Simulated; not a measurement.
# Ca6Au6, a composed functional: a self-consistent calculation at fixed positions

Program: an electronic-structure code (development build), plane waves with its own PAW datasets. The cell is a slab in vacuum. It was generated, and needn't be a real material.

## Input

Lengths are in Å, energies in eV and positions fractional. Keys for the starting density, mixing and convergence are left out.

```yaml
crystal:
  lattice:
    - [4.112225, 0.0, 0.0]
    - [2.057805, 3.563184, 0.0]
    - [0.0, 0.0, 29.680074]
  atoms:
    - { symbol: Ca, position: [0.053556, 0.090171, 0.031094] }
    - { symbol: Ca, position: [0.409634, 0.424676, 0.14446] }
    - { symbol: Ca, position: [0.680107, 0.768231, 0.254592] }
    - { symbol: Ca, position: [0.087597, 0.070096, 0.371639] }
    - { symbol: Ca, position: [0.445245, 0.374793, 0.481403] }
    - { symbol: Ca, position: [0.716652, 0.758613, 0.597489] }
    - { symbol: Au, position: [0.75386, 0.763561, 0.088571] }
    - { symbol: Au, position: [0.057476, 0.071799, 0.200832] }
    - { symbol: Au, position: [0.440241, 0.425586, 0.310626] }
    - { symbol: Au, position: [0.628045, 0.798984, 0.420773] }
    - { symbol: Au, position: [0.978742, 0.106263, 0.536682] }
    - { symbol: Au, position: [0.347757, 0.452522, 0.653743] }
kpoints:
  mp_grid: { grid: [5, 5, 1], shift: [0.0, 0.0, 0.0] }
magnetization:
  spin_polarized: false
scf:
  occupations: { method: gaussian, width: 0.0465 }
  lower_state_search: "off"
hamiltonian:
  pseudopotentials: { kind: paw }
  xc: { exchange: { slater: 0.85, b88: 0.15 }, correlation: pbesol }
basis:
  ecutwfc: 420
```

## Result

- Free energy: -87698.1100 eV per cell, -7308.1758 eV per atom (its zero depends on the PAW datasets)
- Energy extrapolated to zero smearing: -87698.1057 eV per cell
- Valence electrons: 174
- k-points at the start of the run: 13
- Spin: not polarised

Electrons near each atom are the smooth valence density's integral over a sphere (radii in Å: Ca 1.40, Au 1.40). The spheres may overlap, only waves up to 11 Å⁻¹ are summed, and the values aren't ionic charges.

| Atom | Electrons |
|---|---|
| Ca 1 | 8.41 |
| Ca 2 | 8.56 |
| Ca 3 | 8.61 |
| Ca 4 | 8.70 |
| Ca 5 | 8.64 |
| Ca 6 | 8.52 |
| Au 7 | 17.87 |
| Au 8 | 17.88 |
| Au 9 | 17.85 |
| Au 10 | 17.94 |
| Au 11 | 17.88 |
| Au 12 | 17.74 |

Long-wave Fourier components of the smooth valence density, as its integral over the cell times exp(-iG·r), in electrons:

| h k l | d, Å | Re | Im |
|---|---|---|---|
| 0 0 1 | 29.680 | -40.3 | -57.0 |
| 0 0 2 | 14.840 | 8.97 | -34.5 |
| 0 0 3 | 9.893 | 3.12 | -1.88 |
| 0 0 4 | 7.420 | -14.3 | -6.79 |
| 0 0 5 | 5.936 | -1.76 | -16.7 |
| 0 0 6 | 4.947 | 1.19 | -4.69 |
| 0 0 7 | 4.240 | -12.7 | 7.30 |
| 0 0 8 | 3.710 | -17.4 | -17.4 |
| 0 1 0 | 3.563 | 4.93 | 1.19 |
| 1 1 0 | 3.562 | 9.52 | -0.22 |
| 1 0 0 | 3.561 | -7.46 | 5.26 |
| 0 1 1 | 3.538 | 8.76 | -4.99 |
| 0 1 -1 | 3.538 | 0.11 | 18.5 |
| 1 1 1 | 3.537 | -21.0 | -5.43 |

This state isn't known to be the ground state.
